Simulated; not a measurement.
# Pd2Ag2Se4, r2SCAN: a self-consistent calculation at fixed positions

Program: an electronic-structure code (development build), plane waves with its own PAW datasets. The cell is a known structure type with other elements put in, at an estimated volume. It was generated, and needn't be a real material.

## Input

Lengths are in Å, energies in eV and positions fractional. Keys for the starting density, mixing and convergence are left out.

```yaml
crystal:
  lattice:
    - [0.0, 5.93337836, 0.0]
    - [5.93337836, 0.0, 0.0]
    - [2.96668918, 2.96668918, -5.65367363]
  atoms:
    - { symbol: Pd, position: [0.5, 0.5, 0.0] }
    - { symbol: Pd, position: [0.25, 0.75, 0.5] }
    - { symbol: Ag, position: [0.0, 0.0, 0.0] }
    - { symbol: Ag, position: [0.75, 0.25, 0.5] }
    - { symbol: Se, position: [0.375, 0.3889, 0.75] }
    - { symbol: Se, position: [0.6111, 0.125, 0.25] }
    - { symbol: Se, position: [0.875, 0.8611, 0.75] }
    - { symbol: Se, position: [0.1389, 0.625, 0.25] }
kpoints:
  mp_grid: { grid: [4, 4, 3], shift: [0.0, 0.0, 0.5] }
magnetization:
  spin_polarized: false
scf:
  occupations: { method: methfessel_paxton, width: 0.0314 }
  lower_state_search: "off"
hamiltonian:
  pseudopotentials: { kind: paw }
  xc: r2scan
basis:
  ecutwfc: 500
```

## Result

- Free energy: -51092.0215 eV per cell, -6386.5027 eV per atom (its zero depends on the PAW datasets)
- Energy extrapolated to zero smearing: -51092.0214 eV per cell
- Valence electrons: 138
- k-points at the start of the run: 17
- Spin: not polarised

Electrons near each atom are the smooth valence density's integral over a sphere (radii in Å: Pd 1.40, Ag 1.40, Se 1.40). The spheres may overlap, only waves up to 11 Å⁻¹ are summed, and the values aren't ionic charges.

| Atom | Electrons |
|---|---|
| Pd 1 | 17.29 |
| Pd 2 | 17.29 |
| Ag 3 | 18.11 |
| Ag 4 | 18.11 |
| Se 5 | 15.06 |
| Se 6 | 15.06 |
| Se 7 | 15.06 |
| Se 8 | 15.06 |

Long-wave Fourier components of the smooth valence density, as its integral over the cell times exp(-iG·r), in electrons:

| h k l | d, Å | Re | Im |
|---|---|---|---|
| 0 1 0 | 5.254 | -0.72 | 0.72 |
| 0 1 1 | 5.254 | -0.72 | -0.72 |
| 1 0 0 | 5.254 | -0.72 | -0.72 |
| 1 0 1 | 5.254 | -0.72 | 0.72 |
| 1 1 0 | 3.369 | 52.4 | 46.2 |
| 1 1 2 | 3.369 | 52.4 | -46.3 |
| 1 -1 1 | 3.369 | 52.4 | 46.2 |
| 1 -1 -1 | 3.369 | 52.4 | -46.2 |
| 0 1 2 | 3.182 | 2.44 | -2.44 |
| 0 1 -1 | 3.182 | 2.44 | 2.44 |
| 1 0 2 | 3.182 | 2.44 | 2.44 |
| 1 0 -1 | 3.182 | 2.44 | -2.44 |
| 0 2 1 | 2.967 | 5.32 | 0.01 |
| 2 0 1 | 2.967 | 5.32 | 0.01 |

This state isn't known to be the ground state.
